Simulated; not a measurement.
# CuCoCs2F6, revPBE: a self-consistent calculation at fixed positions

Program: an electronic-structure code (development build), plane waves with its own PAW datasets. The cell is a known structure type with other elements put in, at an estimated volume. It was generated, and needn't be a real material.

## Input

Lengths are in Å, energies in eV and positions fractional. Keys for the starting density, mixing and convergence are left out.

```yaml
crystal:
  lattice:
    - [0.0, 4.29839367, 4.29839367]
    - [4.29839367, 0.0, 4.29839367]
    - [4.29839367, 4.29839367, 0.0]
  atoms:
    - { symbol: Cu, position: [0.0, 0.0, 0.0] }
    - { symbol: Co, position: [0.5, 0.5, 0.5] }
    - { symbol: Cs, position: [0.25, 0.25, 0.25] }
    - { symbol: Cs, position: [0.75, 0.75, 0.75] }
    - { symbol: F, position: [0.213, 0.213, 0.787] }
    - { symbol: F, position: [0.787, 0.787, 0.213] }
    - { symbol: F, position: [0.787, 0.213, 0.213] }
    - { symbol: F, position: [0.213, 0.787, 0.787] }
    - { symbol: F, position: [0.213, 0.787, 0.213] }
    - { symbol: F, position: [0.787, 0.213, 0.787] }
kpoints:
  mp_grid: { grid: [4, 4, 4], shift: [0.0, 0.0, 0.0] }
magnetization:
  spin_polarized: false
scf:
  occupations: { method: fermi_dirac }
  lower_state_search: "off"
hamiltonian:
  pseudopotentials: { kind: paw }
  xc: revpbe
basis:
  ecutwfc: 420
```

## Result

- Free energy: -27972.2173 eV per cell, -2797.2217 eV per atom (its zero depends on the PAW datasets)
- Energy extrapolated to zero smearing: -27972.0592 eV per cell
- Valence electrons: 96
- k-points at the start of the run: 8
- Spin: not polarised

Electrons near each atom are the smooth valence density's integral over a sphere (radii in Å: Cu 1.40, Co 1.39, Cs 1.40, F 0.96). The spheres may overlap, only waves up to 11 Å⁻¹ are summed, and the values aren't ionic charges.

| Atom | Electrons |
|---|---|
| Cu 1 | 20.44 |
| Co 2 | 15.66 |
| Cs 3 | 6.82 |
| Cs 4 | 6.82 |
| F 5 | 6.71 |
| F 6 | 6.71 |
| F 7 | 6.71 |
| F 8 | 6.71 |
| F 9 | 6.71 |
| F 10 | 6.71 |

Long-wave Fourier components of the smooth valence density, as its integral over the cell times exp(-iG·r), in electrons:

| h k l | d, Å | Re | Im |
|---|---|---|---|
| 0 0 1 | 4.963 | 10.9 | 0.00 |
| 0 1 0 | 4.963 | 10.9 | 0.00 |
| 1 0 0 | 4.963 | 10.9 | 0.00 |
| 1 1 1 | 4.963 | 10.9 | 0.00 |
| 0 1 1 | 4.298 | 34.1 | 0.00 |
| 1 0 1 | 4.298 | 34.1 | 0.00 |
| 1 1 0 | 4.298 | 34.1 | 0.00 |
| 0 1 -1 | 3.039 | 24.4 | 0.00 |
| 1 0 -1 | 3.039 | 24.4 | 0.00 |
| 1 1 2 | 3.039 | 24.4 | 0.00 |
| 1 2 1 | 3.039 | 24.4 | 0.00 |
| 1 -1 0 | 3.039 | 24.4 | 0.00 |
| 2 1 1 | 3.039 | 24.4 | 0.00 |
| 0 1 2 | 2.592 | -0.09 | 0.00 |

This state isn't known to be the ground state.
